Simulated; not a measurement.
# PbCu6O8, r2SCAN: a self-consistent calculation at fixed positions

Program: an electronic-structure code (development build), plane waves with its own PAW datasets. The cell is a slab in vacuum. It was generated, and needn't be a real material.

## Input

Lengths are in Å, energies in eV and positions fractional. Keys for the starting density, mixing and convergence are left out.

```yaml
crystal:
  lattice:
    - [6.011939, 0.0, 0.0]
    - [2.914139, 10.023663, 0.0]
    - [0.0, 0.0, 19.20613261]
  atoms:
    - { symbol: Pb, position: [0.742726, 0.589685, 0.5495762] }
    - { symbol: Cu, position: [0.389834, 0.827044, 0.48032359] }
    - { symbol: Cu, position: [0.873715, 0.326752, 0.48417751] }
    - { symbol: Cu, position: [0.734662, 0.089362, 0.55429462] }
    - { symbol: Cu, position: [0.215927, 0.595363, 0.55743303] }
    - { symbol: Cu, position: [0.889863, 0.824179, 0.48846137] }
    - { symbol: Cu, position: [0.268666, 0.090368, 0.55593792] }
    - { symbol: O, position: [0.542885, 0.973166, 0.52358746] }
    - { symbol: O, position: [0.223433, 0.689378, 0.44737261] }
    - { symbol: O, position: [0.206733, 0.195317, 0.44329562] }
    - { symbol: O, position: [0.076579, 0.951386, 0.51910215] }
    - { symbol: O, position: [0.551471, 0.465041, 0.528928] }
    - { symbol: O, position: [0.708891, 0.687171, 0.44256698] }
    - { symbol: O, position: [0.092617, 0.442257, 0.51958534] }
    - { symbol: O, position: [0.712173, 0.196705, 0.44601181] }
kpoints:
  mp_grid: { grid: [3, 2, 1], shift: [0.0, 0.0, 0.0] }
magnetization:
  spin_polarized: false
scf:
  occupations: { method: gaussian, width: 0.2234 }
  lower_state_search: "off"
hamiltonian:
  pseudopotentials: { kind: paw }
  xc: r2scan
efield:
  axis: 3
  dipole_correction: true
basis:
  ecutwfc: 500
```

## Result

- Free energy: -56227.9602 eV per cell, -3748.5307 eV per atom (its zero depends on the PAW datasets)
- Energy extrapolated to zero smearing: -56227.7464 eV per cell
- Valence electrons: 176
- k-points at the start of the run: 4
- Spin: not polarised

Electrons near each atom are the smooth valence density's integral over a sphere (radii in Å: Pb 1.40, Cu 1.40, O 0.95). The spheres may overlap, only waves up to 11 Å⁻¹ are summed, and the values aren't ionic charges.

| Atom | Electrons |
|---|---|
| Pb 1 | 12.16 |
| Cu 2 | 18.25 |
| Cu 3 | 18.18 |
| Cu 4 | 18.13 |
| Cu 5 | 18.12 |
| Cu 6 | 18.14 |
| Cu 7 | 18.31 |
| O 8 | 5.57 |
| O 9 | 5.34 |
| O 10 | 5.21 |
| O 11 | 5.50 |
| O 12 | 5.56 |
| O 13 | 5.42 |
| O 14 | 5.46 |
| O 15 | 5.28 |

Long-wave Fourier components of the smooth valence density, as the integral over the cell of the density times exp(-iG·r), in electrons:

| h k l | d, Å | Re | Im |
|---|---|---|---|
| 0 0 1 | 19.206 | -168 | 13.1 |
| 0 1 0 | 10.024 | 12.7 | 13.2 |
| 0 0 2 | 9.603 | 147 | -23.7 |
| 0 1 1 | 8.886 | -9.96 | -12.1 |
| 0 1 -1 | 8.886 | -14.9 | -14.1 |
| 0 1 2 | 6.934 | 6.73 | 11.0 |
| 0 1 -2 | 6.934 | 16.3 | 14.9 |
| 0 0 3 | 6.402 | -116 | 30.0 |
| 1 0 0 | 5.773 | 10.2 | 4.23 |
| 1 1 0 | 5.744 | 3.16 | -8.47 |
| 1 0 1 | 5.529 | -6.75 | -5.77 |
| 1 0 -1 | 5.529 | -13.7 | -3.55 |
| 1 1 1 | 5.503 | -9.28 | 7.61 |
| 1 1 -1 | 5.503 | 2.78 | 9.79 |

This state isn't known to be the ground state.
